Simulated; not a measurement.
# LaCuGa3, PBE +U: a self-consistent calculation at fixed positions

Program: an electronic-structure code (development build), plane waves with its own PAW datasets. The cell matches entry 4344611 of the Crystallography Open Database, at 0.986 times its volume per atom.

## Input

Lengths are in Å, energies in eV and positions fractional. Keys for the starting density, mixing and convergence are left out.

```yaml
crystal:
  lattice:
    - [0.0, 4.264187, 0.0]
    - [4.264187, 0.0, 0.0]
    - [2.132093, 2.132093, -5.200303]
  atoms:
    - { symbol: La, position: [0.1336, 0.1336, 0.7328] }
    - { symbol: Cu, position: [0.5204, 0.5204, 0.9592] }
    - { symbol: Ga, position: [0.8827, 0.3827, 0.2346] }
    - { symbol: Ga, position: [0.3827, 0.8827, 0.2346] }
    - { symbol: Ga, position: [0.7515, 0.7515, 0.497] }
kpoints:
  mp_grid: { grid: [5, 5, 4], shift: [0.5, 0.5, 0.0] }
magnetization:
  spin_polarized: false
scf:
  occupations: { method: gaussian, width: 0.2142 }
  lower_state_search: "off"
hamiltonian:
  pseudopotentials: { kind: paw }
  xc: pbe
  hubbard:
    projectors: all-electron-ortho-atomic
    sites: [{ species: Ga, l: d, u_eff: 5.35 }]
basis:
  ecutwfc: 420
```

## Result

- Free energy: -24226.7717 eV per cell, -4845.3543 eV per atom (its zero depends on the PAW datasets)
- Energy extrapolated to zero smearing: -24226.7457 eV per cell
- Valence electrons: 69
- k-points at the start of the run: 33
- Spin: not polarised

Electrons near each atom are the smooth valence density's integral over a sphere (radii in Å: La 1.40, Cu 1.40, Ga 1.40). The spheres may overlap, only waves up to 11 Å⁻¹ are summed, and the values aren't ionic charges.

| Atom | Electrons |
|---|---|
| La 1 | 8.18 |
| Cu 2 | 18.73 |
| Ga 3 | 12.17 |
| Ga 4 | 12.17 |
| Ga 5 | 12.38 |

Eigenvalues of the Hubbard occupation matrices (for one spin):

- Ga 3 3d: 1.00 1.00 1.00 1.00 1.00
- Ga 4 3d: 1.00 1.00 1.00 1.00 1.00
- Ga 5 3d: 1.00 1.00 1.00 1.00 1.00

Long-wave Fourier components of the smooth valence density, as its integral over the cell times exp(-iG·r), in electrons:

| h k l | d, Å | Re | Im |
|---|---|---|---|
| 0 0 1 | 5.200 | 6.76 | -10.8 |
| 0 1 1 | 3.946 | -12.0 | -8.07 |
| 1 0 1 | 3.946 | -12.0 | -8.07 |
| 0 1 0 | 3.946 | -12.0 | 8.07 |
| 1 0 0 | 3.946 | -12.0 | 8.07 |
| 1 -1 0 | 3.015 | 9.39 | 0.00 |
| 1 1 1 | 3.015 | 9.40 | 0.00 |
| 0 1 2 | 2.690 | -15.6 | 5.25 |
| 0 1 -1 | 2.690 | -15.6 | -5.25 |
| 1 0 2 | 2.690 | -15.6 | 5.25 |
| 1 0 -1 | 2.690 | -15.6 | -5.25 |
| 1 -1 1 | 2.608 | 2.78 | 22.9 |
| 1 -1 -1 | 2.608 | 2.78 | -22.9 |
| 1 1 0 | 2.608 | 2.79 | -22.9 |

This state isn't known to be the ground state.
